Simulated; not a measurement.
# Y2Sb2F2, PBE: a self-consistent calculation at fixed positions

Program: an electronic-structure code (development build), plane waves with its own PAW datasets. The cell is a known structure type with other elements put in, then strained and with its atoms displaced. It was generated, and needn't be a real material.

## Input

Lengths are in Å, energies in eV and positions fractional. Keys for the starting density, mixing and convergence are left out.

```yaml
crystal:
  lattice:
    - [4.227175, -0.114087, -0.056286]
    - [-0.114087, 4.220789, 0.034161]
    - [-0.106066, 0.064374, 8.217553]
  atoms:
    - { symbol: "Y", position: [0.327143, 0.268006, 0.653957] }
    - { symbol: "Y", position: [0.788375, 0.781386, 0.299041] }
    - { symbol: Sb, position: [0.240098, 0.30918, 0.198249] }
    - { symbol: Sb, position: [0.853365, 0.79445, 0.721434] }
    - { symbol: F, position: [0.792886, 0.297217, 0.004164] }
    - { symbol: F, position: [0.248883, 0.697498, 0.035772] }
kpoints:
  mp_grid: { grid: [4, 4, 3], shift: [0.5, 0.5, 0.0] }
magnetization:
  spin_polarized: false
scf:
  occupations: { method: fermi_dirac }
  lower_state_search: "off"
hamiltonian:
  pseudopotentials: { kind: paw }
  xc: pbe
basis:
  ecutwfc: 420
```

## Result

- Free energy: -22284.3106 eV per cell, -3714.0518 eV per atom (its zero depends on the PAW datasets)
- Energy extrapolated to zero smearing: -22284.2599 eV per cell
- Valence electrons: 66
- k-points at the start of the run: 24
- Spin: not polarised

Electrons near each atom are the smooth valence density's integral over a sphere (radii in Å: Y 1.40, Sb 1.40, F 0.96). The spheres may overlap, only waves up to 11 Å⁻¹ are summed, and the values aren't ionic charges.

| Atom | Electrons |
|---|---|
| Y 1 | 8.80 |
| Y 2 | 8.78 |
| Sb 3 | 13.14 |
| Sb 4 | 13.20 |
| F 5 | 6.61 |
| F 6 | 6.65 |

Long-wave Fourier components of the smooth valence density, as its integral over the cell times exp(-iG·r), in electrons:

| h k l | d, Å | Re | Im |
|---|---|---|---|
| 0 0 1 | 8.215 | 6.93 | -2.36 |
| 1 0 0 | 4.221 | 7.64 | -1.62 |
| 0 1 0 | 4.216 | -4.17 | 0.27 |
| 0 0 2 | 4.107 | -15.6 | -16.0 |
| 1 0 -1 | 3.794 | 10.5 | -5.10 |
| 0 1 1 | 3.774 | -12.1 | 1.71 |
| 0 1 -1 | 3.728 | 1.50 | -8.55 |
| 1 0 1 | 3.716 | -6.70 | -1.80 |
| 1 -1 0 | 3.067 | 15.8 | 0.00 |
| 1 0 -2 | 2.982 | 7.97 | -2.28 |
| 0 1 2 | 2.964 | -11.2 | -1.32 |
| 0 1 -2 | 2.920 | 4.14 | -6.90 |
| 1 0 2 | 2.907 | -15.8 | -0.85 |
| 1 1 0 | 2.906 | -12.0 | 13.1 |

This state isn't known to be the ground state.
